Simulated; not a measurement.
# Sn4Zn2Na12, BLYP: a self-consistent calculation at fixed positions

Program: an electronic-structure code (development build), plane waves with its own PAW datasets. The cell is a crystal's, with a point defect. It was generated, and needn't be a real material.

## Input

Lengths are in Å, energies in eV and positions fractional. Keys for the starting density, mixing and convergence are left out.

```yaml
crystal:
  lattice:
    - [5.058454, 8.127403, 0.008002]
    - [5.063864, -2.712454, -0.085939]
    - [1.428373, -0.079802, -9.226241]
  atoms:
    - { symbol: Sn, position: [0.071653, 0.231665, 0.760533] }
    - { symbol: Zn, position: [0.569429, 0.698653, 0.729193] }
    - { symbol: Sn, position: [0.441773, 0.316589, 0.231323] }
    - { symbol: Sn, position: [0.919972, 0.805735, 0.232721] }
    - { symbol: Sn, position: [0.994617, 0.018387, 0.010824] }
    - { symbol: Zn, position: [0.528362, 0.487853, 0.991287] }
    - { symbol: Na, position: [0.261064, 0.715919, 0.723365] }
    - { symbol: Na, position: [0.745105, 0.197705, 0.709601] }
    - { symbol: Na, position: [0.289093, 0.770512, 0.276452] }
    - { symbol: Na, position: [0.747415, 0.287967, 0.292282] }
    - { symbol: Na, position: [0.139811, 0.449778, 0.03998] }
    - { symbol: Na, position: [0.667326, 0.94411, 0.055234] }
    - { symbol: Na, position: [0.369712, 0.004825, 0.948787] }
    - { symbol: Na, position: [0.8485, 0.550827, 0.952483] }
    - { symbol: Na, position: [0.0825, 0.224542, 0.398085] }
    - { symbol: Na, position: [0.588905, 0.781391, 0.403134] }
    - { symbol: Na, position: [0.423497, 0.23427, 0.589339] }
    - { symbol: Na, position: [0.918552, 0.702182, 0.60839] }
kpoints:
  mp_grid: { grid: [2, 3, 2], shift: [0.5, 0.0, 0.0] }
magnetization:
  spin_polarized: false
scf:
  occupations: { method: gaussian, width: 0.0404 }
  lower_state_search: "off"
hamiltonian:
  pseudopotentials: { kind: paw }
  xc: blyp
basis:
  ecutwfc: 420
```

## Result

- Free energy: -48692.0285 eV per cell, -2705.1127 eV per atom (its zero depends on the PAW datasets)
- Energy extrapolated to zero smearing: -48692.0251 eV per cell
- Valence electrons: 188
- k-points at the start of the run: 6
- Spin: not polarised

Electrons near each atom are the smooth valence density's integral over a sphere (radii in Å: Sn 1.40, Zn 1.40, Na 1.40). The spheres may overlap, only waves up to 11 Å⁻¹ are summed, and the values aren't ionic charges.

| Atom | Electrons |
|---|---|
| Sn 1 | 12.37 |
| Zn 2 | 11.08 |
| Sn 3 | 12.36 |
| Sn 4 | 12.52 |
| Sn 5 | 12.65 |
| Zn 6 | 11.27 |
| Na 7 | 8.27 |
| Na 8 | 8.26 |
| Na 9 | 8.26 |
| Na 10 | 8.28 |
| Na 11 | 8.32 |
| Na 12 | 8.32 |
| Na 13 | 8.26 |
| Na 14 | 8.32 |
| Na 15 | 8.22 |
| Na 16 | 8.26 |
| Na 17 | 8.24 |
| Na 18 | 8.24 |

Long-wave Fourier components of the smooth valence density, as its integral over the cell times exp(-iG·r), in electrons:

| h k l | d, Å | Re | Im |
|---|---|---|---|
| 1 0 0 | 9.534 | -0.37 | 5.66 |
| 0 0 1 | 9.207 | 24.4 | -1.67 |
| 1 0 1 | 6.844 | 7.67 | 2.92 |
| 1 0 -1 | 6.421 | 2.20 | -0.73 |
| 0 1 0 | 5.668 | -0.23 | -0.93 |
| 0 1 1 | 5.186 | 0.52 | -4.03 |
| 1 1 0 | 4.993 | 3.00 | -3.26 |
| 2 0 0 | 4.767 | 26.0 | 1.45 |
| 1 -1 0 | 4.760 | 20.9 | 4.25 |
| 1 1 1 | 4.729 | 32.0 | -3.58 |
| 0 0 2 | 4.603 | -14.2 | -5.87 |
| 0 1 -1 | 4.534 | -0.46 | 4.03 |
| 1 -1 -1 | 4.400 | 18.9 | 4.99 |
| 2 0 1 | 4.348 | 18.1 | -0.14 |

This state isn't known to be the ground state.
